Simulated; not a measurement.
# YGa2Ru3, a composed functional: a self-consistent calculation at fixed positions

Program: an electronic-structure code (development build), plane waves with its own PAW datasets. The cell is a known structure type with other elements put in, then strained and with its atoms displaced. It was generated, and needn't be a real material.

## Input

Lengths are in Å, energies in eV and positions fractional. Keys for the starting density, mixing and convergence are left out.

```yaml
crystal:
  lattice:
    - [6.025454, -0.004284, 0.000865]
    - [-3.016437, 5.220222, 0.006492]
    - [0.000478, 0.004417, 3.325257]
  atoms:
    - { symbol: "Y", position: [0.959366, 0.970947, 0.977613] }
    - { symbol: Ga, position: [0.338253, 0.667093, 0.033657] }
    - { symbol: Ga, position: [0.660119, 0.307425, 0.983553] }
    - { symbol: Ru, position: [0.499124, 0.986213, 0.493959] }
    - { symbol: Ru, position: [0.502669, 0.473411, 0.501299] }
    - { symbol: Ru, position: [0.986067, 0.477997, 0.524044] }
kpoints:
  mp_grid: { grid: [4, 4, 5], shift: [0.0, 0.5, 0.5] }
magnetization:
  spin_polarized: false
scf:
  occupations: { method: fermi_dirac }
  lower_state_search: "off"
hamiltonian:
  pseudopotentials: { kind: paw }
  xc: { exchange: r2scan, correlation: pbesol }
basis:
  ecutwfc: 500
```

## Result

- Free energy: -29152.7026 eV per cell, -4858.7838 eV per atom (its zero depends on the PAW datasets)
- Energy extrapolated to zero smearing: -29152.6147 eV per cell
- Valence electrons: 85
- k-points at the start of the run: 40
- Spin: not polarised

Electrons near each atom are the smooth valence density's integral over a sphere (radii in Å: Y 1.40, Ga 1.40, Ru 1.40). The spheres may overlap, only waves up to 11 Å⁻¹ are summed, and the values aren't ionic charges.

| Atom | Electrons |
|---|---|
| Y 1 | 8.70 |
| Ga 2 | 12.82 |
| Ga 3 | 13.11 |
| Ru 4 | 15.39 |
| Ru 5 | 15.27 |
| Ru 6 | 15.29 |

Long-wave Fourier components of the smooth valence density, as its integral over the cell times exp(-iG·r), in electrons:

| h k l | d, Å | Re | Im |
|---|---|---|---|
| 1 -1 0 | 5.221 | -17.7 | 0.84 |
| 0 1 0 | 5.218 | -14.8 | -2.21 |
| 1 0 0 | 5.215 | -17.6 | 3.37 |
| 0 0 1 | 3.325 | -6.98 | 1.08 |
| 1 -2 0 | 3.014 | 13.7 | -0.16 |
| 2 -1 0 | 3.013 | 13.4 | 1.29 |
| 1 1 0 | 3.011 | 13.1 | 2.10 |
| 0 1 1 | 2.808 | 8.67 | 1.57 |
| 1 -1 -1 | 2.806 | 2.19 | 1.34 |
| 1 0 1 | 2.806 | 1.95 | 3.16 |
| 1 -1 1 | 2.803 | 6.75 | 1.44 |
| 1 0 -1 | 2.802 | 7.23 | -2.43 |
| 0 1 -1 | 2.801 | 3.49 | 2.61 |
| 2 -2 0 | 2.611 | 21.7 | -3.56 |

This state isn't known to be the ground state.
